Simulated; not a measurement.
# C8Er6Ru2, LDA: a self-consistent calculation at fixed positions

Program: an electronic-structure code (development build), plane waves with its own PAW datasets. The cell is a known structure type with other elements put in, then strained and with its atoms displaced. It was generated, and needn't be a real material.

## Input

Lengths are in Å, energies in eV and positions fractional. Keys for the starting density, mixing and convergence are left out.

```yaml
crystal:
  lattice:
    - [5.701174, -0.130918, 0.070828]
    - [2.993683, -6.226531, -0.021654]
    - [1.440828, -0.085001, -5.477127]
  atoms:
    - { symbol: C, position: [0.295018, 0.252981, 0.916669] }
    - { symbol: C, position: [0.447936, 0.25743, 0.084181] }
    - { symbol: C, position: [0.710889, 0.741363, 0.081077] }
    - { symbol: C, position: [0.550528, 0.742255, 0.916908] }
    - { symbol: C, position: [0.042852, 0.745933, 0.4186] }
    - { symbol: C, position: [0.215035, 0.74248, 0.585248] }
    - { symbol: C, position: [0.952459, 0.255055, 0.582598] }
    - { symbol: C, position: [0.787145, 0.258426, 0.416375] }
    - { symbol: Er, position: [0.188247, 0.623191, 0.000737] }
    - { symbol: Er, position: [0.813419, 0.377093, 0.998627] }
    - { symbol: Er, position: [0.313669, 0.381495, 0.49928] }
    - { symbol: Er, position: [0.6935, 0.618248, 0.499116] }
    - { symbol: Er, position: [0.760389, 0.001567, 0.760285] }
    - { symbol: Er, position: [0.245175, 0.997486, 0.235466] }
    - { symbol: Ru, position: [0.270558, 0.002102, 0.730187] }
    - { symbol: Ru, position: [0.72835, 0.004446, 0.271962] }
kpoints:
  mp_grid: { grid: [4, 3, 4], shift: [0.5, 0.5, 0.0] }
magnetization:
  spin_polarized: false
scf:
  occupations: { method: gaussian, width: 0.023 }
  lower_state_search: "off"
hamiltonian:
  pseudopotentials: { kind: paw }
  xc: lda
basis:
  ecutwfc: 420
```

## Result

- Free energy: -84634.2402 eV per cell, -5289.6400 eV per atom (its zero depends on the PAW datasets)
- Energy extrapolated to zero smearing: -84634.2251 eV per cell
- Valence electrons: 196
- k-points at the start of the run: 24
- Spin: not polarised

Electrons near each atom are the smooth valence density's integral over a sphere (radii in Å: C 1.06, Er 1.40, Ru 1.40). The spheres may overlap, only waves up to 11 Å⁻¹ are summed, and the values aren't ionic charges.

| Atom | Electrons |
|---|---|
| C 1 | 4.14 |
| C 2 | 4.15 |
| C 3 | 4.12 |
| C 4 | 4.14 |
| C 5 | 4.06 |
| C 6 | 4.04 |
| C 7 | 4.11 |
| C 8 | 4.10 |
| Er 9 | 20.46 |
| Er 10 | 20.47 |
| Er 11 | 20.50 |
| Er 12 | 20.50 |
| Er 13 | 20.53 |
| Er 14 | 20.53 |
| Ru 15 | 15.55 |
| Ru 16 | 15.55 |

Long-wave Fourier components of the smooth valence density, as its integral over the cell times exp(-iG·r), in electrons:

| h k l | d, Å | Re | Im |
|---|---|---|---|
| 0 1 0 | 6.155 | 9.28 | -0.46 |
| 0 0 1 | 5.494 | -0.59 | 0.02 |
| 1 1 0 | 5.120 | -0.65 | 0.18 |
| 1 0 0 | 4.969 | -1.33 | 0.28 |
| 1 1 1 | 4.272 | 6.89 | -0.75 |
| 1 0 1 | 4.142 | 7.39 | -0.32 |
| 0 1 1 | 4.139 | 0.53 | 0.35 |
| 0 1 -1 | 4.060 | -0.08 | -0.04 |
| 1 1 -1 | 3.376 | 18.7 | -1.12 |
| 1 2 0 | 3.360 | -0.71 | -0.27 |
| 1 0 -1 | 3.353 | 20.0 | -1.58 |
| 1 -1 0 | 3.234 | -2.14 | -0.80 |
| 1 2 1 | 3.099 | -56.2 | -0.36 |
| 0 2 0 | 3.078 | 33.4 | -0.78 |

This state isn't known to be the ground state.
